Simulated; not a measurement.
# CmO2, LDA +U with spin-orbit coupling: a self-consistent calculation at fixed positions

Program: an electronic-structure code (development build), plane waves with its own PAW datasets. The cell is a known structure type with other elements put in, at an estimated volume, with no exact symmetry. It was generated, and needn't be a real material.

## Input

Lengths are in Å, energies in eV and positions fractional. Keys for the starting density, mixing and convergence are left out.

```yaml
crystal:
  lattice:
    - [0.0, 2.66381878, 2.66381878]
    - [2.66381878, 0.0, 2.66381878]
    - [2.66381878, 2.66381878, 0.0]
  atoms:
    - { symbol: Cm, position: [0.009709477, 0.975387186, 0.003810496] }
    - { symbol: O, position: [0.247770004, 0.250218498, 0.247810095] }
    - { symbol: O, position: [0.73724353, 0.758105366, 0.757861535] }
kpoints:
  mp_grid: { grid: [6, 6, 6], shift: [0.0, 0.0, 0.0] }
magnetization:
  noncollinear: true
  spin_orbit: true
scf:
  occupations: { method: fermi_dirac, width: 0.0274 }
hamiltonian:
  pseudopotentials: { kind: paw_fr }
  xc: lda
  hubbard:
    projectors: all-electron-ortho-atomic
    sites: [{ species: Cm, l: f, u_eff: 4.05 }]
basis:
  ecutwfc: 420
```

## Result

- Free energy: -17000.6436 eV per cell, -5666.8812 eV per atom (its zero depends on the PAW datasets)
- Energy extrapolated to zero smearing: -17000.6436 eV per cell
- Valence electrons: 30
- k-points at the start of the run: 112
- Spin: spinor wavefunctions, with every site's spin moment under 0.01 μB

Electrons near each atom are the smooth valence density's integral over a sphere (radii in Å: Cm 1.40, O 0.95). The spheres may overlap, only waves up to 11 Å⁻¹ are summed, and the values aren't ionic charges.

| Atom | Electrons |
|---|---|
| Cm 1 | 15.44 |
| O 2 | 5.72 |
| O 3 | 5.72 |

Eigenvalues of the Hubbard occupation matrices (spin and orbital together):

- Cm 1 5f: 0.06 0.06 0.06 0.06 0.07 0.07 0.17 0.17 1.00 1.00 1.00 1.00 1.00 1.00

Long-wave Fourier components of the smooth valence density, as the integral over the cell of the density times exp(-iG·r), in electrons:

| h k l | d, Å | Re | Im |
|---|---|---|---|
| 0 1 0 | 3.076 | 9.81 | 1.48 |
| 1 0 0 | 3.076 | 9.37 | -0.60 |
| 1 1 1 | 3.076 | 9.46 | 0.67 |
| 0 0 1 | 3.076 | 9.99 | -0.24 |
| 0 1 1 | 2.664 | -0.11 | 1.45 |
| 1 0 1 | 2.664 | -0.08 | -0.95 |
| 1 1 0 | 2.664 | -0.09 | 0.60 |
| 1 -1 0 | 1.884 | 10.1 | -0.60 |
| 1 2 1 | 1.884 | 10.1 | 0.92 |
| 2 1 1 | 1.884 | 10.2 | 0.32 |
| 0 1 -1 | 1.884 | 10.2 | 0.79 |
| 1 0 -1 | 1.884 | 10.2 | 0.18 |
| 1 1 2 | 1.884 | 10.2 | 0.13 |
| 0 2 1 | 1.606 | 2.77 | 0.92 |

A later search on this cell and these settings reached a state 466 meV per atom lower, so the state above isn't the ground state. An open f shell has many self-consistent states, and a run often ends in a higher one.
